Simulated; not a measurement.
# Mo2Rb4F8, PBE: a self-consistent calculation at fixed positions

Program: an electronic-structure code (development build), plane waves with its own PAW datasets. The cell is a known structure type with other elements put in, at an estimated volume. It was generated, and needn't be a real material.

## Input

Lengths are in Å, energies in eV and positions fractional. Keys for the starting density, mixing and convergence are left out.

```yaml
crystal:
  lattice:
    - [0.0, 6.377578, 0.0]
    - [6.538216, -3.188789, 0.0]
    - [3.460955, 0.0, -7.210651]
  atoms:
    - { symbol: Mo, position: [0.174, 0.348, 0.773] }
    - { symbol: Mo, position: [0.826, 0.652, 0.227] }
    - { symbol: Rb, position: [0.515, 0.03, 0.763] }
    - { symbol: Rb, position: [0.485, 0.97, 0.237] }
    - { symbol: F, position: [0.336, 0.672, 0.623] }
    - { symbol: F, position: [0.664, 0.328, 0.377] }
    - { symbol: F, position: [0.084, 0.168, 0.649] }
    - { symbol: F, position: [0.916, 0.832, 0.351] }
    - { symbol: Rb, position: [0.848, 0.696, 0.731] }
    - { symbol: Rb, position: [0.152, 0.304, 0.269] }
    - { symbol: F, position: [0.38, 0.282, 0.926] }
    - { symbol: F, position: [0.098, 0.718, 0.074] }
    - { symbol: F, position: [0.62, 0.718, 0.074] }
    - { symbol: F, position: [0.902, 0.282, 0.926] }
kpoints:
  mp_grid: { grid: [3, 3, 3], shift: [0.0, 0.5, 0.5] }
magnetization:
  spin_polarized: false
scf:
  occupations: { method: methfessel_paxton, width: 0.022 }
  lower_state_search: "off"
hamiltonian:
  pseudopotentials: { kind: paw }
  xc: pbe
basis:
  ecutwfc: 420
```

## Result

- Free energy: -29449.0582 eV per cell, -2103.5042 eV per atom (its zero depends on the PAW datasets)
- Energy extrapolated to zero smearing: -29449.0580 eV per cell
- Valence electrons: 120
- k-points at the start of the run: 10
- Spin: not polarised

Electrons near each atom are the smooth valence density's integral over a sphere (radii in Å: Mo 1.40, Rb 1.40, F 0.96). The spheres may overlap, only waves up to 11 Å⁻¹ are summed, and the values aren't ionic charges.

| Atom | Electrons |
|---|---|
| Mo 1 | 13.57 |
| Mo 2 | 13.57 |
| Rb 3 | 7.45 |
| Rb 4 | 7.45 |
| F 5 | 6.74 |
| F 6 | 6.74 |
| F 7 | 6.78 |
| F 8 | 6.78 |
| Rb 9 | 7.46 |
| Rb 10 | 7.46 |
| F 11 | 6.76 |
| F 12 | 6.76 |
| F 13 | 6.76 |
| F 14 | 6.76 |

Long-wave Fourier components of the smooth valence density, as its integral over the cell times exp(-iG·r), in electrons:

| h k l | d, Å | Re | Im |
|---|---|---|---|
| 0 0 1 | 7.211 | 9.38 | 0.00 |
| 0 1 1 | 6.013 | 16.9 | 0.00 |
| 0 1 0 | 5.894 | -9.52 | 0.00 |
| 1 0 0 | 5.609 | 10.5 | 0.00 |
| 1 -1 0 | 5.609 | 10.5 | 0.00 |
| 1 0 1 | 4.949 | 19.8 | 0.00 |
| 1 -1 -1 | 4.949 | 19.8 | 0.00 |
| 1 0 -1 | 4.042 | -21.1 | 0.00 |
| 1 -1 1 | 4.042 | -21.1 | 0.00 |
| 0 1 2 | 3.923 | 25.8 | 0.00 |
| 0 1 -1 | 3.824 | -22.7 | 0.00 |
| 0 0 2 | 3.605 | -26.1 | 0.00 |
| 1 1 1 | 3.580 | -9.64 | 0.00 |
| 1 -2 -1 | 3.580 | -9.64 | 0.00 |

This state isn't known to be the ground state.
